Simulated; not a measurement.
# B2TmOs2, a composed functional: a self-consistent calculation at fixed positions

Program: an electronic-structure code (development build), plane waves with its own PAW datasets. The cell is a known structure type with other elements put in, then strained and with its atoms displaced. It was generated, and needn't be a real material.

## Input

Lengths are in Å, energies in eV and positions fractional. Keys for the starting density, mixing and convergence are left out.

```yaml
crystal:
  lattice:
    - [-0.002461, 3.889168, -0.017068]
    - [3.886473, -0.002461, -0.036942]
    - [1.985254, 1.963335, -4.500095]
  atoms:
    - { symbol: B, position: [0.392167, 0.371842, 0.275856] }
    - { symbol: B, position: [0.565609, 0.672665, 0.770331] }
    - { symbol: Tm, position: [0.058681, 0.000737, 0.027679] }
    - { symbol: Os, position: [0.780228, 0.228373, 0.451326] }
    - { symbol: Os, position: [0.23089, 0.760413, 0.48254] }
kpoints:
  mp_grid: { grid: [5, 5, 4], shift: [0.5, 0.5, 0.5] }
magnetization:
  spin_polarized: false
scf:
  occupations: { method: gaussian, width: 0.0241 }
  lower_state_search: "off"
hamiltonian:
  pseudopotentials: { kind: paw }
  xc: { exchange: { rpbe: 0.38, b88: 0.62 }, correlation: pbe }
basis:
  ecutwfc: 420
```

## Result

- Free energy: -36075.9812 eV per cell, -7215.1962 eV per atom (its zero depends on the PAW datasets)
- Energy extrapolated to zero smearing: -36075.9796 eV per cell
- Valence electrons: 61
- k-points at the start of the run: 50
- Spin: not polarised

Electrons near each atom are the smooth valence density's integral over a sphere (radii in Å: B 1.15, Tm 1.40, Os 1.40). The spheres may overlap, only waves up to 11 Å⁻¹ are summed, and the values aren't ionic charges.

| Atom | Electrons |
|---|---|
| B 1 | 3.27 |
| B 2 | 2.80 |
| Tm 3 | 21.24 |
| Os 4 | 15.44 |
| Os 5 | 15.30 |

Long-wave Fourier components of the smooth valence density, as its integral over the cell times exp(-iG·r), in electrons:

| h k l | d, Å | Re | Im |
|---|---|---|---|
| 0 0 1 | 4.472 | -5.29 | -8.36 |
| 0 1 1 | 3.589 | 10.3 | -3.33 |
| 1 0 1 | 3.578 | 11.9 | -9.16 |
| 1 0 0 | 3.555 | 16.4 | -6.74 |
| 0 1 0 | 3.539 | 17.4 | 0.26 |
| 1 -1 0 | 2.751 | 0.09 | -3.61 |
| 1 1 1 | 2.747 | -1.07 | -11.7 |
| 0 1 2 | 2.388 | 17.2 | -3.32 |
| 1 0 2 | 2.376 | 11.2 | -9.25 |
| 1 1 2 | 2.362 | 22.0 | -3.39 |
| 1 0 -1 | 2.356 | 10.8 | -1.57 |
| 1 -1 -1 | 2.351 | 25.7 | -5.67 |
| 0 1 -1 | 2.344 | 14.4 | 2.27 |
| 1 -1 1 | 2.336 | 23.6 | -5.17 |

This state isn't known to be the ground state.
